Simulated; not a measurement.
# LuKP2, PBE: a self-consistent calculation at fixed positions

Program: an electronic-structure code (development build), plane waves with its own PAW datasets. The cell is a known structure type with other elements put in, then strained and with its atoms displaced. It was generated, and needn't be a real material.

## Input

Lengths are in Å, energies in eV and positions fractional. Keys for the starting density, mixing and convergence are left out.

```yaml
crystal:
  lattice:
    - [3.799434, -0.002487, 0.002791]
    - [-1.901871, 3.292058, 0.001584]
    - [-1.895283, 1.104533, 7.014354]
  atoms:
    - { symbol: Lu, position: [0.528079, 0.516437, 0.515434] }
    - { symbol: K, position: [0.041586, 0.015253, 0.027452] }
    - { symbol: P, position: [0.255915, 0.780795, 0.675376] }
    - { symbol: P, position: [0.764179, 0.215739, 0.287832] }
kpoints:
  mp_grid: { grid: [6, 6, 3], shift: [0.5, 0.5, 0.5] }
magnetization:
  spin_polarized: false
scf:
  occupations: { method: fermi_dirac, width: 0.0124 }
  lower_state_search: "off"
hamiltonian:
  pseudopotentials: { kind: paw }
  xc: pbe
basis:
  ecutwfc: 420
```

## Result

- Free energy: -17782.4949 eV per cell, -4445.6237 eV per atom (its zero depends on the PAW datasets)
- Energy extrapolated to zero smearing: -17782.4938 eV per cell
- Valence electrons: 44
- k-points at the start of the run: 54
- Spin: not polarised

Electrons near each atom are the smooth valence density's integral over a sphere (radii in Å: Lu 1.40, K 1.40, P 1.39). The spheres may overlap, only waves up to 11 Å⁻¹ are summed, and the values aren't ionic charges.

| Atom | Electrons |
|---|---|
| Lu 1 | 23.32 |
| K 2 | 7.97 |
| P 3 | 4.72 |
| P 4 | 4.46 |

Long-wave Fourier components of the smooth valence density, as its integral over the cell times exp(-iG·r), in electrons:

| h k l | d, Å | Re | Im |
|---|---|---|---|
| 0 0 1 | 7.015 | -18.1 | 0.55 |
| 0 0 2 | 3.507 | 20.1 | -6.42 |
| 1 -1 -1 | 3.253 | -12.0 | -0.48 |
| 0 1 0 | 3.250 | -11.6 | 1.39 |
| 1 0 0 | 3.250 | -12.3 | 1.73 |
| 1 -1 0 | 3.143 | 19.0 | -1.87 |
| 0 1 1 | 3.142 | 18.5 | -5.43 |
| 1 0 -1 | 3.137 | 19.1 | -1.19 |
| 1 0 1 | 2.791 | 23.0 | -6.21 |
| 1 -1 -2 | 2.791 | 23.5 | 1.94 |
| 0 1 -1 | 2.788 | 23.6 | -0.07 |
| 0 1 2 | 2.595 | -9.85 | 3.05 |
| 1 -1 1 | 2.594 | -9.96 | 1.25 |
| 1 0 -2 | 2.589 | -9.80 | -0.38 |

This state isn't known to be the ground state.
